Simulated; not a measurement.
# Se8Al4Li3, a composed functional: a self-consistent calculation at fixed positions

Program: an electronic-structure code (development build), plane waves with its own PAW datasets. The cell is a crystal's, with a point defect. It was generated, and needn't be a real material.

## Input

Lengths are in Å, energies in eV and positions fractional. Keys for the starting density, mixing and convergence are left out.

```yaml
crystal:
  lattice:
    - [6.564715, -0.107722, -0.092202]
    - [-0.130504, 8.072011, 0.076841]
    - [-0.088159, 0.060645, 6.335749]
  atoms:
    - { symbol: Se, position: [0.063566, 0.107593, 0.644294] }
    - { symbol: Se, position: [0.925372, 0.889929, 0.141476] }
    - { symbol: Se, position: [0.4453, 0.620188, 0.136694] }
    - { symbol: Se, position: [0.562057, 0.385215, 0.644298] }
    - { symbol: Se, position: [0.392213, 0.136693, 0.117768] }
    - { symbol: Se, position: [0.613313, 0.842735, 0.589224] }
    - { symbol: Se, position: [0.095296, 0.629954, 0.622095] }
    - { symbol: Se, position: [0.90732, 0.356544, 0.115905] }
    - { symbol: Al, position: [0.057883, 0.123057, 0.9959] }
    - { symbol: Al, position: [0.924736, 0.878225, 0.507215] }
    - { symbol: Al, position: [0.429542, 0.621251, 0.500754] }
    - { symbol: Al, position: [0.57979, 0.386415, 4.2e-05] }
    - { symbol: Li, position: [0.094234, 0.627818, 0.013584] }
    - { symbol: Li, position: [0.918346, 0.367974, 0.506696] }
    - { symbol: Li, position: [0.410487, 0.101827, 0.502209] }
kpoints:
  mp_grid: { grid: [3, 3, 3], shift: [0.0, 0.5, 0.5] }
magnetization:
  spin_polarized: false
scf:
  occupations: { method: fermi_dirac }
  lower_state_search: "off"
hamiltonian:
  pseudopotentials: { kind: paw }
  xc: { exchange: r2scan, correlation: pbe }
basis:
  ecutwfc: 500
```

## Result

- Free energy: -46614.3440 eV per cell, -3107.6229 eV per atom (its zero depends on the PAW datasets)
- Energy extrapolated to zero smearing: -46614.2369 eV per cell
- Valence electrons: 149
- k-points at the start of the run: 14
- Spin: not polarised

Electrons near each atom are the smooth valence density's integral over a sphere (radii in Å: Se 1.40, Al 1.40, Li 1.40). The spheres may overlap, only waves up to 11 Å⁻¹ are summed, and the values aren't ionic charges.

| Atom | Electrons |
|---|---|
| Se 1 | 15.43 |
| Se 2 | 15.27 |
| Se 3 | 15.24 |
| Se 4 | 15.36 |
| Se 5 | 15.19 |
| Se 6 | 15.42 |
| Se 7 | 15.27 |
| Se 8 | 15.35 |
| Al 9 | 2.66 |
| Al 10 | 2.74 |
| Al 11 | 2.62 |
| Al 12 | 2.49 |
| Li 13 | 2.85 |
| Li 14 | 2.88 |
| Li 15 | 2.82 |

Long-wave Fourier components of the smooth valence density, as its integral over the cell times exp(-iG·r), in electrons:

| h k l | d, Å | Re | Im |
|---|---|---|---|
| 0 1 0 | 8.068 | -2.07 | -0.66 |
| 1 0 0 | 6.560 | 3.29 | 0.52 |
| 0 0 1 | 6.333 | -2.96 | -0.98 |
| 1 -1 0 | 5.172 | 12.7 | 0.14 |
| 0 1 1 | 5.027 | -0.62 | -12.6 |
| 1 1 0 | 5.012 | 8.33 | -1.81 |
| 0 1 -1 | 4.938 | -2.16 | -6.34 |
| 1 0 -1 | 4.620 | 1.41 | -4.91 |
| 1 0 1 | 4.495 | 3.50 | -0.73 |
| 1 -1 -1 | 4.073 | -2.61 | -5.86 |
| 0 2 0 | 4.034 | -2.43 | -3.22 |
| 1 1 -1 | 3.948 | 6.42 | -5.70 |
| 1 -1 1 | 3.942 | 1.34 | -4.12 |
| 1 1 1 | 3.912 | 1.02 | -0.08 |

This state isn't known to be the ground state.
